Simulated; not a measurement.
# ZnCr, r2SCANh: a self-consistent calculation at fixed positions

Program: an electronic-structure code (development build), plane waves with its own PAW datasets. The cell is a known structure type with other elements put in, at an estimated volume. It was generated, and needn't be a real material.

## Input

Lengths are in Å, energies in eV and positions fractional. Keys for the starting density, mixing and convergence are left out.

```yaml
crystal:
  lattice:
    - [0.0, 2.77456773, 2.77456773]
    - [2.77456773, 0.0, 2.77456773]
    - [2.77456773, 2.77456773, 0.0]
  atoms:
    - { symbol: Zn, position: [0.25, 0.25, 0.25] }
    - { symbol: Cr, position: [0.0, 0.0, 0.0], spin: 3.0 }
kpoints:
  mp_grid: { grid: [3, 3, 3], shift: [0, 0, 0] }
magnetization:
  spin_polarized: true
scf:
  occupations: { method: fermi_dirac }
hamiltonian:
  pseudopotentials: { kind: paw }
  xc: r2scanh
basis:
  ecutwfc: 500
```

## Result

The hybrid ran on the mesh above. Its free energy and density were then corrected to a 6×6×6 mesh, by adding the change that an r2SCAN run showed between the two meshes.

- Free energy: -6704.5035 eV per cell, -3352.2517 eV per atom (its zero depends on the PAW datasets)
- Valence electrons: 26
- k-points at the start of the run: 4
- Spin: collinear
- Total spin moment of the cell: about 4.4 μB

Electrons near each atom are the smooth valence density's integral over a sphere (radii in Å: Zn 1.40, Cr 1.40). The spheres may overlap, only waves up to 11 Å⁻¹ are summed, and the values aren't ionic charges. The spin moments are the program's own, from other spheres that don't overlap.

| Atom | Electrons | Spin moment, μB |
|---|---|---|
| Zn 1 | 11.42 | 0.02 |
| Cr 2 | 13.11 | 3.57 |

Long-wave Fourier components of the smooth valence density, as its integral over the cell times exp(-iG·r), in electrons:

| h k l | d, Å | Re | Im |
|---|---|---|---|
| 0 0 1 | 3.204 | 9.74 | -8.72 |
| 0 1 0 | 3.204 | 9.74 | -8.72 |
| 1 0 0 | 3.204 | 9.74 | -8.72 |
| 1 1 1 | 3.204 | 9.74 | 8.72 |
| 0 1 1 | 2.775 | 0.88 | 0.00 |
| 1 0 1 | 2.775 | 0.88 | 0.00 |
| 1 1 0 | 2.775 | 0.88 | 0.00 |
| 0 1 -1 | 1.962 | 12.9 | 0.00 |
| 1 0 -1 | 1.962 | 12.9 | 0.00 |
| 1 1 2 | 1.962 | 12.9 | 0.00 |
| 1 2 1 | 1.962 | 12.9 | 0.00 |
| 1 -1 0 | 1.962 | 12.9 | 0.00 |
| 2 1 1 | 1.962 | 12.9 | 0.00 |
| 0 1 2 | 1.673 | 5.42 | 5.41 |

This state isn't known to be the ground state.
